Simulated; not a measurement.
# In2Cd2, PBE: a self-consistent calculation at fixed positions

Program: an electronic-structure code (development build), plane waves with its own PAW datasets. The cell is disordered. It was generated, and needn't be a real material.

## Input

Lengths are in Å, energies in eV and positions fractional. Keys for the starting density, mixing and convergence are left out.

```yaml
crystal:
  lattice:
    - [4.927715, 0.021876, 1.697117]
    - [0.105397, 3.716628, -0.400425]
    - [-0.227546, -0.245557, 5.150115]
  atoms:
    - { symbol: In, position: [0.905539, 0.933616, 0.374462] }
    - { symbol: In, position: [0.919991, 0.352717, 0.894483] }
    - { symbol: Cd, position: [0.361441, 0.810461, 0.687867] }
    - { symbol: Cd, position: [0.345945, 0.390269, 0.162688] }
kpoints:
  mp_grid: { grid: [4, 5, 4], shift: [0.0, 0.0, 0.5] }
magnetization:
  spin_polarized: false
scf:
  occupations: { method: fermi_dirac }
  lower_state_search: "off"
hamiltonian:
  pseudopotentials: { kind: paw }
  xc: pbe
basis:
  ecutwfc: 420
```

## Result

- Free energy: -27703.8737 eV per cell, -6925.9684 eV per atom (its zero depends on the PAW datasets)
- Energy extrapolated to zero smearing: -27703.8456 eV per cell
- Valence electrons: 66
- k-points at the start of the run: 40
- Spin: not polarised

Electrons near each atom are the smooth valence density's integral over a sphere (radii in Å: In 1.40, Cd 1.40). The spheres may overlap, only waves up to 11 Å⁻¹ are summed, and the values aren't ionic charges.

| Atom | Electrons |
|---|---|
| In 1 | 11.49 |
| In 2 | 11.52 |
| Cd 3 | 18.76 |
| Cd 4 | 18.79 |

Long-wave Fourier components of the smooth valence density, as its integral over the cell times exp(-iG·r), in electrons:

| h k l | d, Å | Re | Im |
|---|---|---|---|
| 1 0 0 | 4.994 | -2.96 | -16.2 |
| 0 0 1 | 4.886 | 3.24 | 0.24 |
| 1 0 1 | 4.133 | 1.22 | -4.58 |
| 0 1 0 | 3.691 | -3.31 | 0.95 |
| 0 1 -1 | 3.203 | -3.11 | -22.8 |
| 1 0 -1 | 3.080 | -0.70 | -0.09 |
| 1 1 0 | 3.030 | 8.16 | 0.46 |
| 1 -1 0 | 2.910 | 0.69 | 12.1 |
| 1 -1 1 | 2.903 | -0.68 | -29.8 |
| 0 1 1 | 2.741 | -26.8 | -9.40 |
| 1 1 1 | 2.624 | 22.3 | 4.40 |
| 2 0 1 | 2.537 | -0.91 | 3.53 |
| 1 1 -1 | 2.528 | -33.0 | -1.74 |
| 2 0 0 | 2.497 | -0.45 | 33.4 |

This state isn't known to be the ground state.
